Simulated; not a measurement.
# Zn2Ni2, a composed functional: a self-consistent calculation at fixed positions

Program: an electronic-structure code (development build), plane waves with its own PAW datasets. The cell is a known structure type with other elements put in, then strained and with its atoms displaced. It was generated, and needn't be a real material.

## Input

Lengths are in Å, energies in eV and positions fractional. Keys for the starting density, mixing and convergence are left out.

```yaml
crystal:
  lattice:
    - [3.908763, 0.001743, -0.004991]
    - [0.001743, 3.907363, -0.005006]
    - [-0.004074, -0.004085, 3.180752]
  atoms:
    - { symbol: Zn, position: [0.94097, 0.419921, 0.497688] }
    - { symbol: Zn, position: [0.477032, 0.002086, 0.430748] }
    - { symbol: Ni, position: [0.959009, 0.012036, 0.989542], spin: 2.0 }
    - { symbol: Ni, position: [0.486709, 0.498694, 0.976759], spin: 2.0 }
kpoints:
  mp_grid: { grid: [3, 3, 3], shift: [0, 0, 0] }
magnetization:
  spin_polarized: true
scf:
  occupations: { method: fermi_dirac }
hamiltonian:
  pseudopotentials: { kind: paw }
  xc: { preset: r2scan0, exx: 0.115 }
basis:
  ecutwfc: 500
```

## Result

The hybrid ran on the mesh above. Its free energy and density were then corrected to a 5×5×6 mesh, by adding the change that an r2SCAN run showed between the two meshes.

- Free energy: -18337.8935 eV per cell, -4584.4734 eV per atom (its zero depends on the PAW datasets)
- Valence electrons: 60
- k-points at the start of the run: 14
- Spin: collinear, with every site's spin moment under 0.01 μB

Electrons near each atom are the smooth valence density's integral over a sphere (radii in Å: Zn 1.40, Ni 1.38). The spheres may overlap, only waves up to 11 Å⁻¹ are summed, and the values aren't ionic charges.

| Atom | Electrons |
|---|---|
| Zn 1 | 11.75 |
| Zn 2 | 11.67 |
| Ni 3 | 17.88 |
| Ni 4 | 17.78 |

Long-wave Fourier components of the smooth valence density, as its integral over the cell times exp(-iG·r), in electrons:

| h k l | d, Å | Re | Im |
|---|---|---|---|
| 1 0 0 | 3.909 | -1.00 | 4.72 |
| 0 1 0 | 3.907 | 1.15 | -6.05 |
| 0 0 1 | 3.181 | 11.3 | -0.86 |
| 1 1 0 | 2.765 | 12.8 | -3.71 |
| 1 -1 0 | 2.762 | 9.49 | 5.10 |
| 1 0 -1 | 2.470 | -0.04 | -1.66 |
| 0 1 -1 | 2.470 | -0.15 | 6.73 |
| 1 0 1 | 2.464 | -0.99 | 2.41 |
| 0 1 1 | 2.464 | -0.18 | -1.39 |
| 1 1 -1 | 2.090 | 32.3 | 3.70 |
| 1 -1 1 | 2.086 | 32.6 | 9.51 |
| 1 -1 -1 | 2.086 | 34.2 | -0.67 |
| 1 1 1 | 2.083 | 30.8 | 13.9 |
| 2 0 0 | 1.954 | 29.8 | 12.8 |

This state isn't known to be the ground state.
